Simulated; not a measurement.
# Ag2O2Rh, B3LYP: a self-consistent calculation at fixed positions

Program: an electronic-structure code (development build), plane waves with its own PAW datasets. The cell is a known structure type with other elements put in, at an estimated volume. It was generated, and needn't be a real material.

## Input

Lengths are in Å, energies in eV and positions fractional. Keys for the starting density, mixing and convergence are left out.

```yaml
crystal:
  lattice:
    - [2.929815, 0.0, 0.0]
    - [-1.464907, 2.537296, 0.0]
    - [-1.464907, 0.845765, 8.07176]
  atoms:
    - { symbol: Ag, position: [0.2137, 0.7863, 0.6411] }
    - { symbol: Ag, position: [0.7863, 0.2137, 0.3589] }
    - { symbol: O, position: [0.3762, 0.6238, 0.1286] }
    - { symbol: O, position: [0.6238, 0.3762, 0.8714] }
    - { symbol: Rh, position: [0.0, 0.0, 0.0], spin: 1.0 }
kpoints:
  mp_grid: { grid: [4, 4, 1], shift: [0, 0, 0] }
magnetization:
  spin_polarized: true
scf:
  occupations: { method: gaussian, width: 0.0291 }
hamiltonian:
  pseudopotentials: { kind: paw }
  xc: b3lyp
basis:
  ecutwfc: 420
```

## Result

The hybrid ran on the mesh above. Its free energy and density were then corrected to a 7×7×3 mesh, by adding the change that a BLYP run showed between the two meshes.

- Free energy: -22757.9860 eV per cell, -4551.5972 eV per atom (its zero depends on the PAW datasets)
- Valence electrons: 67
- k-points at the start of the run: 7
- Spin: collinear
- Total spin moment of the cell: about 0.0 μB

Electrons near each atom are the smooth valence density's integral over a sphere (radii in Å: Ag 1.40, O 0.95, Rh 1.40). The spheres may overlap, only waves up to 11 Å⁻¹ are summed, and the values aren't ionic charges. The spin moments are the program's own, from other spheres that don't overlap.

| Atom | Electrons | Spin moment, μB |
|---|---|---|
| Ag 1 | 18.07 | 0.03 |
| Ag 2 | 18.07 | 0.03 |
| O 3 | 5.80 | 0.00 |
| O 4 | 5.80 | 0.00 |
| Rh 5 | 17.15 | 0.00 |

Long-wave Fourier components of the smooth valence density, as its integral over the cell times exp(-iG·r), in electrons:

| h k l | d, Å | Re | Im |
|---|---|---|---|
| 0 0 1 | 8.072 | 1.19 | 0.00 |
| 0 0 2 | 4.036 | 6.49 | 0.00 |
| 0 0 3 | 2.691 | 23.9 | 0.00 |
| 0 1 0 | 2.523 | 8.44 | 0.00 |
| 1 0 0 | 2.523 | 8.44 | 0.00 |
| 1 -1 -1 | 2.523 | 8.44 | 0.00 |
| 0 1 1 | 2.483 | -10.4 | 0.00 |
| 1 0 -1 | 2.483 | -10.4 | 0.00 |
| 1 -1 0 | 2.483 | -10.4 | 0.00 |
| 0 1 -1 | 2.340 | 13.4 | 0.00 |
| 1 0 1 | 2.340 | 13.4 | 0.00 |
| 1 -1 -2 | 2.340 | 13.5 | 0.00 |
| 0 1 2 | 2.248 | 30.8 | 0.00 |
| 1 0 -2 | 2.248 | 30.8 | 0.00 |

This state isn't known to be the ground state.
